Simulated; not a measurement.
# NiCa2N2, PBE0: a self-consistent calculation at fixed positions

Program: an electronic-structure code (development build), plane waves with its own PAW datasets. The cell is strained, with displaced atoms. It was generated, and needn't be a real material.

## Input

Lengths are in Å, energies in eV and positions fractional. Keys for the starting density, mixing and convergence are left out.

```yaml
crystal:
  lattice:
    - [0.038466, 3.652322, 0.016024]
    - [3.720682, 0.038466, -0.034331]
    - [1.938175, 1.818042, -6.19839]
  atoms:
    - { symbol: Ni, position: [0.978176, 0.988124, 0.011406], spin: 2.0 }
    - { symbol: Ca, position: [0.347982, 0.307668, 0.312581], spin: 0.0 }
    - { symbol: Ca, position: [0.658512, 0.666511, 0.689315], spin: 0.0 }
    - { symbol: "N", position: [0.123988, 0.165467, 0.708686], spin: 0.0 }
    - { symbol: "N", position: [0.874838, 0.87305, 0.284011], spin: 0.0 }
kpoints:
  mp_grid: { grid: [5, 5, 3], shift: [0, 0, 0] }
magnetization:
  spin_polarized: true
scf:
  occupations: { method: fermi_dirac, width: 0.0353 }
hamiltonian:
  pseudopotentials: { kind: paw }
  xc: pbe0
basis:
  ecutwfc: 420
```

## Result

- Free energy: -10244.7508 eV per cell, -2048.9502 eV per atom (its zero depends on the PAW datasets)
- Energy extrapolated to zero smearing: -10244.7508 eV per cell
- Valence electrons: 48
- k-points at the start of the run: 38
- Spin: collinear
- Total spin moment of the cell: about 2.0 μB

Electrons near each atom are the smooth valence density's integral over a sphere (radii in Å: Ni 1.38, Ca 1.40, N 1.02). The spheres may overlap, only waves up to 11 Å⁻¹ are summed, and the values aren't ionic charges. The spin moments are the program's own, from other spheres that don't overlap.

| Atom | Electrons | Spin moment, μB |
|---|---|---|
| Ni 1 | 18.27 | 1.28 |
| Ca 2 | 8.48 | 0.02 |
| Ca 3 | 8.46 | 0.01 |
| N 4 | 4.77 | 0.23 |
| N 5 | 4.93 | 0.24 |

Long-wave Fourier components of the smooth valence density, as its integral over the cell times exp(-iG·r), in electrons:

| h k l | d, Å | Re | Im |
|---|---|---|---|
| 0 0 1 | 6.188 | 8.03 | -1.17 |
| 0 1 1 | 3.581 | 11.0 | -1.10 |
| 0 1 0 | 3.544 | 13.8 | 0.04 |
| 1 0 0 | 3.511 | 12.8 | 2.14 |
| 1 0 1 | 3.494 | 11.5 | 1.25 |
| 0 0 2 | 3.094 | -1.21 | -2.21 |
| 0 1 2 | 2.789 | 17.0 | 0.23 |
| 1 0 -1 | 2.747 | 17.3 | 2.65 |
| 0 1 -1 | 2.737 | 17.3 | 3.65 |
| 1 0 2 | 2.722 | 17.0 | -0.72 |
| 1 1 1 | 2.634 | 28.3 | 1.70 |
| 1 -1 0 | 2.579 | 27.8 | 0.55 |
| 1 1 2 | 2.429 | 7.73 | 0.82 |
| 1 1 0 | 2.417 | 6.20 | 2.35 |

This state isn't known to be the ground state.
